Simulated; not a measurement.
# Hf2Au4, PBEsol: a self-consistent calculation at fixed positions

Program: an electronic-structure code (development build), plane waves with its own PAW datasets. The cell is a known structure type with other elements put in, at an estimated volume. It was generated, and needn't be a real material.

## Input

Lengths are in Å, energies in eV and positions fractional. Keys for the starting density, mixing and convergence are left out.

```yaml
crystal:
  lattice:
    - [0.0, 3.956653, 3.956653]
    - [3.956653, 0.0, 3.956653]
    - [3.956653, 3.956653, 0.0]
  atoms:
    - { symbol: Hf, position: [0.0, 0.0, 0.0] }
    - { symbol: Hf, position: [0.25, 0.25, 0.25] }
    - { symbol: Au, position: [0.625, 0.625, 0.625] }
    - { symbol: Au, position: [0.125, 0.625, 0.625] }
    - { symbol: Au, position: [0.625, 0.625, 0.125] }
    - { symbol: Au, position: [0.625, 0.125, 0.625] }
kpoints:
  mp_grid: { grid: [4, 4, 4], shift: [0.0, 0.0, 0.0] }
magnetization:
  spin_polarized: false
scf:
  occupations: { method: cold, width: 0.042 }
  lower_state_search: "off"
hamiltonian:
  pseudopotentials: { kind: paw }
  xc: pbesol
basis:
  ecutwfc: 420
```

## Result

- Free energy: -83224.3269 eV per cell, -13870.7211 eV per atom (its zero depends on the PAW datasets)
- Energy extrapolated to zero smearing: -83224.3240 eV per cell
- Valence electrons: 128
- k-points at the start of the run: 8
- Spin: not polarised

Electrons near each atom are the smooth valence density's integral over a sphere (radii in Å: Hf 1.40, Au 1.40). The spheres may overlap, only waves up to 11 Å⁻¹ are summed, and the values aren't ionic charges.

| Atom | Electrons |
|---|---|
| Hf 1 | 23.60 |
| Hf 2 | 23.60 |
| Au 3 | 17.88 |
| Au 4 | 17.88 |
| Au 5 | 17.88 |
| Au 6 | 17.88 |

Long-wave Fourier components of the smooth valence density, as its integral over the cell times exp(-iG·r), in electrons:

| h k l | d, Å | Re | Im |
|---|---|---|---|
| 0 0 1 | 4.569 | -0.30 | 0.30 |
| 0 1 0 | 4.569 | -0.30 | 0.30 |
| 1 0 0 | 4.569 | -0.30 | 0.30 |
| 1 1 1 | 4.569 | -0.30 | -0.30 |
| 0 1 -1 | 2.798 | 32.8 | 0.00 |
| 1 0 -1 | 2.798 | 32.8 | 0.00 |
| 1 1 2 | 2.798 | 32.8 | 0.00 |
| 1 2 1 | 2.798 | 32.8 | 0.00 |
| 1 -1 0 | 2.798 | 32.8 | 0.00 |
| 2 1 1 | 2.798 | 32.8 | 0.00 |
| 0 1 2 | 2.386 | 27.4 | 27.4 |
| 0 2 1 | 2.386 | 27.4 | 27.4 |
| 1 0 2 | 2.386 | 27.4 | 27.4 |
| 1 1 -1 | 2.386 | 27.4 | -27.4 |

This state isn't known to be the ground state.
